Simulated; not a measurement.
# Rh3Ta, a composed functional: a self-consistent calculation at fixed positions

Program: an electronic-structure code (development build), plane waves with its own PAW datasets. The cell is strained, with displaced atoms. It was generated, and needn't be a real material.

## Input

Lengths are in Å, energies in eV and positions fractional. Keys for the starting density, mixing and convergence are left out.

```yaml
crystal:
  lattice:
    - [3.861743, -0.012564, -0.011349]
    - [-0.012564, 3.837361, 0.010822]
    - [-0.011349, 0.010822, 3.88741]
  atoms:
    - { symbol: Rh, position: [0.051249, 0.553235, 0.547613], spin: 1.0 }
    - { symbol: Rh, position: [0.490336, 0.964484, 0.563888], spin: 1.0 }
    - { symbol: Rh, position: [0.482233, 0.5268, 0.041719], spin: 1.0 }
    - { symbol: Ta, position: [0.031183, 0.000584, 0.02107], spin: 0.0 }
kpoints:
  mp_grid: { grid: [5, 5, 5], shift: [0, 0, 0] }
magnetization:
  spin_polarized: true
scf:
  occupations: { method: fermi_dirac, width: 0.02 }
hamiltonian:
  pseudopotentials: { kind: paw }
  xc:
    exchange: pbe
    correlation: pbe
    exx: [{ coeff: 0.391, omega: 0.931 }, { coeff: 0.092 }]
basis:
  ecutwfc: 420
```

## Result

- Free energy: -29151.6587 eV per cell, -7287.9147 eV per atom (its zero depends on the PAW datasets)
- Energy extrapolated to zero smearing: -29151.6586 eV per cell
- Valence electrons: 64
- k-points at the start of the run: 63
- Spin: collinear, with every site's spin moment under 0.01 μB

Electrons near each atom are the smooth valence density's integral over a sphere (radii in Å: Rh 1.40, Ta 1.40). The spheres may overlap, only waves up to 11 Å⁻¹ are summed, and the values aren't ionic charges.

| Atom | Electrons |
|---|---|
| Rh 1 | 16.80 |
| Rh 2 | 16.79 |
| Rh 3 | 16.71 |
| Ta 4 | 11.37 |

Long-wave Fourier components of the smooth valence density, as its integral over the cell times exp(-iG·r), in electrons:

| h k l | d, Å | Re | Im |
|---|---|---|---|
| 0 0 1 | 3.887 | -3.35 | 4.38 |
| 1 0 0 | 3.862 | -5.16 | -7.88 |
| 0 1 0 | 3.837 | -3.87 | 9.11 |
| 1 0 -1 | 2.748 | -4.46 | 0.60 |
| 0 1 1 | 2.739 | -5.00 | -0.70 |
| 1 0 1 | 2.732 | -3.03 | 2.03 |
| 1 -1 0 | 2.731 | -4.45 | 3.00 |
| 0 1 -1 | 2.723 | -2.25 | -6.27 |
| 1 1 0 | 2.713 | -1.80 | 1.56 |
| 1 -1 -1 | 2.243 | 25.9 | 8.04 |
| 1 -1 1 | 2.226 | 25.7 | -7.50 |
| 1 1 -1 | 2.225 | 24.9 | 3.49 |
| 1 1 1 | 2.225 | 23.4 | -11.0 |
| 0 0 2 | 1.944 | 18.2 | -12.1 |

This state isn't known to be the ground state.
